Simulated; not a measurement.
# Cu2F4, PBE: a self-consistent calculation at fixed positions

Program: an electronic-structure code (development build), plane waves with its own PAW datasets. The cell is a known structure type with other elements put in, at an estimated volume. It was generated, and needn't be a real material.

## Input

Lengths are in Å, energies in eV and positions fractional. Keys for the starting density, mixing and convergence are left out.

```yaml
crystal:
  lattice:
    - [4.88101794, 0.0, 0.0]
    - [0.0, 4.88101794, 0.0]
    - [0.0, 0.0, 3.20854532]
  atoms:
    - { symbol: Cu, position: [0.0, 0.0, 0.0], spin: 1.0 }
    - { symbol: Cu, position: [0.5, 0.5, 0.5], spin: 1.0 }
    - { symbol: F, position: [0.304, 0.304, 0.0] }
    - { symbol: F, position: [0.696, 0.696, 0.0] }
    - { symbol: F, position: [0.804, 0.196, 0.5] }
    - { symbol: F, position: [0.196, 0.804, 0.5] }
kpoints:
  mp_grid: { grid: [4, 4, 6], shift: [0.0, 0.0, 0.0] }
magnetization:
  spin_polarized: true
scf:
  occupations: { method: fermi_dirac }
hamiltonian:
  pseudopotentials: { kind: paw }
  xc: pbe
basis:
  ecutwfc: 420
```

## Result

- Free energy: -16481.5976 eV per cell, -2746.9329 eV per atom (its zero depends on the PAW datasets)
- Energy extrapolated to zero smearing: -16481.5475 eV per cell
- Valence electrons: 66
- k-points at the start of the run: 24
- Spin: collinear
- Total spin moment of the cell: about 2.0 μB

Electrons near each atom are the smooth valence density's integral over a sphere (radii in Å: Cu 1.40, F 0.96). The spheres may overlap, only waves up to 11 Å⁻¹ are summed, and the values aren't ionic charges. The spin moments are the program's own, from other spheres that don't overlap.

| Atom | Electrons | Spin moment, μB |
|---|---|---|
| Cu 1 | 18.27 | 0.73 |
| Cu 2 | 18.27 | 0.73 |
| F 3 | 6.68 | 0.13 |
| F 4 | 6.68 | 0.13 |
| F 5 | 6.68 | 0.13 |
| F 6 | 6.68 | 0.13 |

Long-wave Fourier components of the smooth valence density, as its integral over the cell times exp(-iG·r), in electrons:

| h k l | d, Å | Re | Im |
|---|---|---|---|
| 1 1 0 | 3.451 | 32.8 | 0.00 |
| 1 -1 0 | 3.451 | 32.8 | 0.00 |
| 0 1 1 | 2.681 | 20.5 | 0.00 |
| 0 1 -1 | 2.681 | 20.5 | 0.00 |
| 1 0 1 | 2.681 | 20.5 | 0.00 |
| 1 0 -1 | 2.681 | 20.5 | 0.00 |
| 0 2 0 | 2.441 | 11.2 | 0.00 |
| 2 0 0 | 2.441 | 11.2 | 0.00 |
| 1 1 1 | 2.350 | -16.5 | 0.00 |
| 1 1 -1 | 2.350 | -16.5 | 0.00 |
| 1 -1 1 | 2.350 | 16.5 | 0.00 |
| 1 -1 -1 | 2.350 | 16.5 | 0.00 |
| 1 2 0 | 2.183 | 10.3 | 0.00 |
| 1 -2 0 | 2.183 | -10.3 | 0.00 |

This state isn't known to be the ground state.
